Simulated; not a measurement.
# I2Zn2O8H2, a composed functional: a self-consistent calculation at fixed positions

Program: an electronic-structure code (development build), plane waves with its own PAW datasets. The cell matches entry 7019641 of the Crystallography Open Database, at 1.037 times its volume per atom.

## Input

Lengths are in Å, energies in eV and positions fractional. Keys for the starting density, mixing and convergence are left out.

```yaml
crystal:
  lattice:
    - [4.733344, 0.0, 0.0]
    - [2.366672, -5.687664, 0.0]
    - [0.002125, 0.0, -6.407479]
  atoms:
    - { symbol: I, position: [0.77094, 0.38992, 0.6449] }
    - { symbol: I, position: [0.16086, 0.61008, 0.1449] }
    - { symbol: Zn, position: [0.4641, 0.0024, 0.8962] }
    - { symbol: Zn, position: [0.4665, 0.9976, 0.3962] }
    - { symbol: O, position: [0.7014, 0.1132, 0.6455] }
    - { symbol: O, position: [0.8146, 0.8868, 0.1455] }
    - { symbol: O, position: [0.0416, 0.3128, 0.4301] }
    - { symbol: O, position: [0.3544, 0.6872, 0.9301] }
    - { symbol: O, position: [0.5753, 0.3174, 0.4285] }
    - { symbol: O, position: [0.8927, 0.6826, 0.9285] }
    - { symbol: O, position: [0.2081, 0.1758, 0.1468] }
    - { symbol: O, position: [0.3839, 0.8242, 0.6468] }
    - { symbol: H, position: [0.035, 0.33, 0.14] }
    - { symbol: H, position: [0.365, 0.67, 0.64] }
kpoints:
  mp_grid: { grid: [4, 3, 3], shift: [0.0, 0.5, 0.0] }
magnetization:
  spin_polarized: false
scf:
  occupations: { method: fermi_dirac }
  lower_state_search: "off"
hamiltonian:
  pseudopotentials: { kind: paw }
  xc: { exchange: { rpbe: 0.33, pbe: 0.67 }, correlation: pbesol }
basis:
  ecutwfc: 420
```

## Result

- Free energy: -26267.9196 eV per cell, -1876.2800 eV per atom (its zero depends on the PAW datasets)
- Energy extrapolated to zero smearing: -26267.8439 eV per cell
- Valence electrons: 108
- k-points at the start of the run: 19
- Spin: not polarised

Electrons near each atom are the smooth valence density's integral over a sphere (radii in Å: I 1.40, Zn 1.40, O 0.95, H 0.66). The spheres may overlap, only waves up to 11 Å⁻¹ are summed, and the values aren't ionic charges.

| Atom | Electrons |
|---|---|
| I 1 | 16.09 |
| I 2 | 16.09 |
| Zn 3 | 11.26 |
| Zn 4 | 11.26 |
| O 5 | 5.72 |
| O 6 | 5.72 |
| O 7 | 5.76 |
| O 8 | 5.76 |
| O 9 | 5.76 |
| O 10 | 5.76 |
| O 11 | 5.81 |
| O 12 | 5.81 |
| H 13 | 1.03 |
| H 14 | 1.03 |

Long-wave Fourier components of the smooth valence density, as its integral over the cell times exp(-iG·r), in electrons:

| h k l | d, Å | Re | Im |
|---|---|---|---|
| 0 1 0 | 5.688 | 3.21 | 0.00 |
| 1 0 0 | 4.370 | -11.2 | -1.72 |
| 1 1 0 | 4.370 | -11.2 | -1.72 |
| 0 1 1 | 4.254 | 1.34 | 24.6 |
| 0 1 -1 | 4.254 | -1.34 | 24.6 |
| 1 0 1 | 3.611 | -7.79 | -25.9 |
| 1 1 1 | 3.611 | 7.78 | 25.9 |
| 1 0 -1 | 3.610 | 25.6 | -4.53 |
| 1 1 -1 | 3.610 | -25.6 | 4.53 |
| 0 0 2 | 3.204 | 5.95 | -8.02 |
| 1 2 0 | 2.959 | -34.3 | -1.63 |
| 1 -1 0 | 2.959 | -34.3 | -1.63 |
| 0 2 0 | 2.844 | 3.84 | 0.00 |
| 0 1 2 | 2.791 | 0.96 | 14.7 |

This state isn't known to be the ground state.
